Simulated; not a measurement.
# F6ErRb2Bi, r2SCAN: a self-consistent calculation at fixed positions

Program: an electronic-structure code (development build), plane waves with its own PAW datasets. The cell is a known structure type with other elements put in, at an estimated volume. It was generated, and needn't be a real material.

## Input

Lengths are in Å, energies in eV and positions fractional. Keys for the starting density, mixing and convergence are left out.

```yaml
crystal:
  lattice:
    - [0.0, 4.669844, 4.669844]
    - [4.669844, 0.0, 4.669844]
    - [4.669844, 4.669844, 0.0]
  atoms:
    - { symbol: F, position: [0.765, 0.235, 0.235] }
    - { symbol: F, position: [0.235, 0.765, 0.235] }
    - { symbol: F, position: [0.235, 0.765, 0.765] }
    - { symbol: F, position: [0.765, 0.235, 0.765] }
    - { symbol: F, position: [0.235, 0.235, 0.765] }
    - { symbol: F, position: [0.765, 0.765, 0.235] }
    - { symbol: Er, position: [0.5, 0.5, 0.5] }
    - { symbol: Rb, position: [0.25, 0.25, 0.25] }
    - { symbol: Rb, position: [0.75, 0.75, 0.75] }
    - { symbol: Bi, position: [0.0, 0.0, 0.0] }
kpoints:
  mp_grid: { grid: [4, 4, 4], shift: [0.0, 0.0, 0.0] }
magnetization:
  spin_polarized: false
scf:
  occupations: { method: fermi_dirac }
  lower_state_search: standard
hamiltonian:
  pseudopotentials: { kind: paw }
  xc: r2scan
basis:
  ecutwfc: 500
```

## Result

- Free energy: -35931.6882 eV per cell, -3593.1688 eV per atom (its zero depends on the PAW datasets)
- Energy extrapolated to zero smearing: -35931.4578 eV per cell
- Valence electrons: 97
- k-points at the start of the run: 36 (the crystal's symmetry wasn't imposed)
- Spin: not polarised

Electrons near each atom are the smooth valence density's integral over a sphere (radii in Å: F 0.96, Er 1.40, Rb 1.40, Bi 1.40). The spheres may overlap, only waves up to 11 Å⁻¹ are summed, and the values aren't ionic charges.

| Atom | Electrons |
|---|---|
| F 1 | 6.73 |
| F 2 | 6.73 |
| F 3 | 6.73 |
| F 4 | 6.73 |
| F 5 | 6.73 |
| F 6 | 6.73 |
| Er 7 | 19.98 |
| Rb 8 | 7.44 |
| Rb 9 | 7.44 |
| Bi 10 | 12.81 |

Long-wave Fourier components of the smooth valence density, as its integral over the cell times exp(-iG·r), in electrons:

| h k l | d, Å | Re | Im |
|---|---|---|---|
| 0 0 1 | 5.392 | -3.35 | 0.00 |
| 0 1 0 | 5.392 | -3.35 | 0.00 |
| 1 0 0 | 5.392 | -3.35 | 0.00 |
| 1 1 1 | 5.392 | -3.35 | 0.00 |
| 0 1 1 | 4.670 | 29.6 | 0.00 |
| 1 0 1 | 4.670 | 29.6 | 0.00 |
| 1 1 0 | 4.670 | 29.6 | 0.00 |
| 0 1 -1 | 3.302 | 22.2 | 0.00 |
| 1 0 -1 | 3.302 | 22.2 | 0.00 |
| 1 1 2 | 3.302 | 22.2 | 0.00 |
| 1 2 1 | 3.302 | 22.2 | 0.00 |
| 1 -1 0 | 3.302 | 22.2 | 0.00 |
| 2 1 1 | 3.302 | 22.2 | 0.00 |
| 0 1 2 | 2.816 | -7.75 | 0.00 |

This state isn't known to be the ground state.
